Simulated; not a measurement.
# CrRhF4, a composed functional: a self-consistent calculation at fixed positions

Program: an electronic-structure code (development build), plane waves with its own PAW datasets. The cell is a crystal's, with a point defect. It was generated, and needn't be a real material.

## Input

Lengths are in Å, energies in eV and positions fractional. Keys for the starting density, mixing and convergence are left out.

```yaml
crystal:
  lattice:
    - [5.470431, 0.027823, -0.054017]
    - [0.025033, 4.75317, -0.003645]
    - [-0.028391, -0.002129, 2.885165]
  atoms:
    - { symbol: Cr, position: [0.017147, 0.032107, 0.024439], spin: 3.0 }
    - { symbol: Rh, position: [0.481681, 0.536787, 0.509109], spin: -1.0 }
    - { symbol: F, position: [0.332024, 0.27313, 0.98193], spin: 0.0 }
    - { symbol: F, position: [0.653176, 0.739386, 0.008675], spin: 0.0 }
    - { symbol: F, position: [0.839793, 0.22095, 0.478932], spin: 0.0 }
    - { symbol: F, position: [0.118715, 0.795417, 0.514929], spin: 0.0 }
kpoints:
  mp_grid: { grid: [2, 2, 4], shift: [0, 0, 0] }
magnetization:
  spin_polarized: true
scf:
  occupations: { method: cold, width: 0.0338 }
hamiltonian:
  pseudopotentials: { kind: paw }
  xc:
    exchange: hjs_pbesol
    correlation: pbesol
    exx: { coeff: 0.211, omega: 0.17 }
total_charge: 2
basis:
  ecutwfc: 420
```

## Result

The hybrid ran on the mesh above. Its free energy and density were then corrected to a 4×4×6 mesh, by adding the change that a PBEsol run showed between the two meshes.

- Free energy: -12934.6520 eV per cell, -2155.7753 eV per atom (its zero depends on the PAW datasets)
- Valence electrons: 57
- k-points at the start of the run: 12
- Spin: collinear
- Total spin moment of the cell: about 1.0 μB

Electrons near each atom are the smooth valence density's integral over a sphere (radii in Å: Cr 1.40, Rh 1.40, F 0.96). The spheres may overlap, only waves up to 11 Å⁻¹ are summed, and the values aren't ionic charges. The spin moments are the program's own, from other spheres that don't overlap.

| Atom | Electrons | Spin moment, μB |
|---|---|---|
| Cr 1 | 13.38 | 2.39 |
| Rh 2 | 15.62 | -1.36 |
| F 3 | 6.65 | -0.04 |
| F 4 | 6.65 | -0.06 |
| F 5 | 6.69 | -0.02 |
| F 6 | 6.72 | -0.04 |

Long-wave Fourier components of the smooth valence density, as its integral over the cell times exp(-iG·r), in electrons:

| h k l | d, Å | Re | Im |
|---|---|---|---|
| 1 0 0 | 5.469 | -0.95 | -2.09 |
| 0 1 0 | 4.753 | -0.49 | 0.69 |
| 1 1 0 | 3.606 | 22.6 | -3.68 |
| 1 -1 0 | 3.569 | 24.3 | 4.52 |
| 0 0 1 | 2.885 | -1.31 | -0.68 |
| 2 0 0 | 2.735 | 11.6 | -0.54 |
| 1 0 -1 | 2.573 | 3.94 | 1.01 |
| 1 0 1 | 2.531 | 6.82 | -2.76 |
| 0 1 -1 | 2.468 | 13.5 | -1.70 |
| 0 1 1 | 2.465 | 12.2 | -5.14 |
| 2 1 0 | 2.381 | 15.8 | -0.93 |
| 0 2 0 | 2.377 | -2.53 | -5.31 |
| 2 -1 0 | 2.360 | -16.2 | -7.71 |
| 1 1 -1 | 2.268 | -14.5 | -1.00 |

This state isn't known to be the ground state.
